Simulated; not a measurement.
# O3CrCe, r2SCANh: a self-consistent calculation at fixed positions

Program: an electronic-structure code (development build), plane waves with its own PAW datasets. The cell is strained, with displaced atoms. It was generated, and needn't be a real material.

## Input

Lengths are in Å, energies in eV and positions fractional. Keys for the starting density, mixing and convergence are left out.

```yaml
crystal:
  lattice:
    - [3.995574, -0.002854, 0.041992]
    - [-0.002854, 3.794541, -0.072891]
    - [0.041992, -0.072891, 3.969651]
  atoms:
    - { symbol: O, position: [0.49651, 0.508967, 0.010144] }
    - { symbol: O, position: [0.996292, 0.501246, 0.509311] }
    - { symbol: O, position: [0.499549, 0.991762, 0.501354] }
    - { symbol: Cr, position: [0.50929, 0.497654, 0.502967], spin: 3.0 }
    - { symbol: Ce, position: [0.98966, 0.00081, 0.991114], spin: 1.0 }
kpoints:
  mp_grid: { grid: [3, 3, 3], shift: [0, 0, 0] }
magnetization:
  spin_polarized: true
scf:
  occupations: { method: methfessel_paxton, width: 0.0161 }
hamiltonian:
  pseudopotentials: { kind: paw }
  xc: r2scanh
basis:
  ecutwfc: 500
```

## Result

The hybrid ran on the mesh above. Its free energy and density were then corrected to a 5×5×5 mesh, by adding the change that an r2SCAN run showed between the two meshes.

- Free energy: -11684.1459 eV per cell, -2336.8292 eV per atom (its zero depends on the PAW datasets)
- Valence electrons: 44
- k-points at the start of the run: 14
- Spin: collinear
- Total spin moment of the cell: about 4.0 μB

Electrons near each atom are the smooth valence density's integral over a sphere (radii in Å: O 0.95, Cr 1.40, Ce 1.40). The spheres may overlap, only waves up to 11 Å⁻¹ are summed, and the values aren't ionic charges. The spin moments are the program's own, from other spheres that don't overlap.

| Atom | Electrons | Spin moment, μB |
|---|---|---|
| O 1 | 5.76 | 0.03 |
| O 2 | 5.75 | 0.02 |
| O 3 | 5.81 | 0.06 |
| Cr 4 | 14.36 | 2.29 |
| Ce 5 | 9.11 | 0.99 |

Long-wave Fourier components of the smooth valence density, as its integral over the cell times exp(-iG·r), in electrons:

| h k l | d, Å | Re | Im |
|---|---|---|---|
| 1 0 0 | 3.995 | -9.38 | 1.06 |
| 0 0 1 | 3.967 | -9.39 | 0.59 |
| 0 1 0 | 3.793 | -9.35 | 0.41 |
| 1 0 1 | 2.845 | 8.67 | 0.13 |
| 0 1 -1 | 2.794 | 8.50 | -0.03 |
| 1 0 -1 | 2.786 | 8.52 | -1.00 |
| 1 -1 0 | 2.752 | 8.31 | 0.04 |
| 1 1 0 | 2.749 | 8.33 | -0.60 |
| 0 1 1 | 2.691 | 8.13 | 0.20 |
| 1 -1 1 | 2.307 | 5.93 | 0.77 |
| 1 1 -1 | 2.273 | 5.71 | 0.81 |
| 1 1 1 | 2.246 | 5.56 | 0.41 |
| 1 -1 -1 | 2.218 | 5.39 | 1.11 |
| 2 0 0 | 1.998 | 17.2 | -0.28 |

This state isn't known to be the ground state. A hybrid can settle in a wrong state on a partly filled d or f shell, so these values are doubtful.
